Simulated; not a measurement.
# La2Si4Al2, r2SCAN: a self-consistent calculation at fixed positions

Program: an electronic-structure code (development build), plane waves with its own PAW datasets. The cell is a slab in vacuum. It was generated, and needn't be a real material.

## Input

Lengths are in Å, energies in eV and positions fractional. Keys for the starting density, mixing and convergence are left out.

```yaml
crystal:
  lattice:
    - [11.835377, 0.0, 0.0]
    - [0.003232, 4.262368, 0.0]
    - [0.0, 0.0, 19.74235231]
  atoms:
    - { symbol: La, position: [0.199903, 0.090102, 0.43054647] }
    - { symbol: La, position: [0.818923, 0.034587, 0.43727494] }
    - { symbol: Si, position: [0.004271, 0.604055, 0.49423825] }
    - { symbol: Si, position: [0.011174, 0.125504, 0.56945354] }
    - { symbol: Si, position: [0.36227, 0.572046, 0.4872885] }
    - { symbol: Si, position: [0.637206, 0.081445, 0.55742528] }
    - { symbol: Al, position: [0.590575, 0.588185, 0.49877134] }
    - { symbol: Al, position: [0.422769, 0.07334, 0.55078173] }
kpoints:
  mp_grid: { grid: [2, 4, 1], shift: [0.5, 0.0, 0.0] }
magnetization:
  spin_polarized: false
scf:
  occupations: { method: gaussian, width: 0.0876 }
  lower_state_search: "off"
hamiltonian:
  pseudopotentials: { kind: paw }
  xc: r2scan
efield:
  axis: 3
  dipole_correction: true
basis:
  ecutwfc: 500
```

## Result

- Free energy: -16161.6615 eV per cell, -2020.2077 eV per atom (its zero depends on the PAW datasets)
- Energy extrapolated to zero smearing: -16161.6456 eV per cell
- Valence electrons: 44
- k-points at the start of the run: 4
- Spin: not polarised

Electrons near each atom are the smooth valence density's integral over a sphere (radii in Å: La 1.40, Si 1.40, Al 1.40). The spheres may overlap, only waves up to 11 Å⁻¹ are summed, and the values aren't ionic charges.

| Atom | Electrons |
|---|---|
| La 1 | 8.11 |
| La 2 | 8.10 |
| Si 3 | 3.07 |
| Si 4 | 2.85 |
| Si 5 | 3.21 |
| Si 6 | 3.17 |
| Al 7 | 1.96 |
| Al 8 | 1.89 |

Long-wave Fourier components of the smooth valence density, as its integral over the cell times exp(-iG·r), in electrons:

| h k l | d, Å | Re | Im |
|---|---|---|---|
| 0 0 1 | 19.742 | -40.1 | -5.00 |
| 1 0 0 | 11.835 | 5.31 | -0.54 |
| 1 0 1 | 10.151 | -5.75 | -2.27 |
| 1 0 -1 | 10.151 | -3.30 | 3.19 |
| 0 0 2 | 9.871 | 30.2 | 8.56 |
| 1 0 2 | 7.581 | 4.61 | 4.42 |
| 1 0 -2 | 7.581 | 0.52 | -4.96 |
| 0 0 3 | 6.581 | -17.6 | -9.99 |
| 2 0 0 | 5.918 | -4.72 | 0.57 |
| 1 0 3 | 5.752 | -2.47 | -5.45 |
| 1 0 -3 | 5.752 | 1.99 | 5.54 |
| 2 0 1 | 5.668 | 5.36 | 4.87 |
| 2 0 -1 | 5.668 | 2.80 | -6.26 |
| 2 0 2 | 5.075 | -4.60 | -8.54 |

This state isn't known to be the ground state.
